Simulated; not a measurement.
# H2LaSi2, r2SCAN: a self-consistent calculation at fixed positions

Program: an electronic-structure code (development build), plane waves with its own PAW datasets. The cell is a known structure type with other elements put in, at an estimated volume. It was generated, and needn't be a real material.

## Input

Lengths are in Å, energies in eV and positions fractional. Keys for the starting density, mixing and convergence are left out.

```yaml
crystal:
  lattice:
    - [0.0, 4.007881, 0.0]
    - [4.007881, 0.0, 0.0]
    - [2.003941, 2.003941, -4.745973]
  atoms:
    - { symbol: H, position: [0.75, 0.25, 0.5] }
    - { symbol: H, position: [0.25, 0.75, 0.5] }
    - { symbol: La, position: [0.0, 0.0, 0.0] }
    - { symbol: Si, position: [0.38, 0.38, 0.24] }
    - { symbol: Si, position: [0.62, 0.62, 0.76] }
kpoints:
  mp_grid: { grid: [5, 5, 4], shift: [0.0, 0.0, 0.0] }
magnetization:
  spin_polarized: false
scf:
  occupations: { method: fermi_dirac, width: 0.0315 }
  lower_state_search: "off"
hamiltonian:
  pseudopotentials: { kind: paw }
  xc: r2scan
basis:
  ecutwfc: 500
```

## Result

- Free energy: -7573.0567 eV per cell, -1514.6113 eV per atom (its zero depends on the PAW datasets)
- Energy extrapolated to zero smearing: -7573.0535 eV per cell
- Valence electrons: 21
- k-points at the start of the run: 33
- Spin: not polarised

Electrons near each atom are the smooth valence density's integral over a sphere (radii in Å: H 0.66, La 1.40, Si 1.40). The spheres may overlap, only waves up to 11 Å⁻¹ are summed, and the values aren't ionic charges.

| Atom | Electrons |
|---|---|
| H 1 | 0.51 |
| H 2 | 0.51 |
| La 3 | 8.27 |
| Si 4 | 3.33 |
| Si 5 | 3.33 |

Long-wave Fourier components of the smooth valence density, as its integral over the cell times exp(-iG·r), in electrons:

| h k l | d, Å | Re | Im |
|---|---|---|---|
| 0 0 1 | 4.746 | 5.77 | 0.00 |
| 0 1 1 | 3.692 | 2.79 | 0.00 |
| 1 0 1 | 3.692 | 2.79 | 0.00 |
| 0 1 0 | 3.692 | 2.80 | 0.00 |
| 1 0 0 | 3.692 | 2.80 | 0.00 |
| 1 1 1 | 2.834 | 4.03 | 0.00 |
| 1 -1 0 | 2.834 | 4.00 | 0.00 |
| 0 1 2 | 2.483 | 3.30 | 0.00 |
| 0 1 -1 | 2.483 | 3.29 | 0.00 |
| 1 0 2 | 2.483 | 3.30 | 0.00 |
| 1 0 -1 | 2.483 | 3.29 | 0.00 |
| 1 -1 1 | 2.433 | 3.78 | 0.00 |
| 1 -1 -1 | 2.433 | 3.78 | 0.00 |
| 1 1 0 | 2.433 | 3.77 | 0.00 |

This state isn't known to be the ground state.
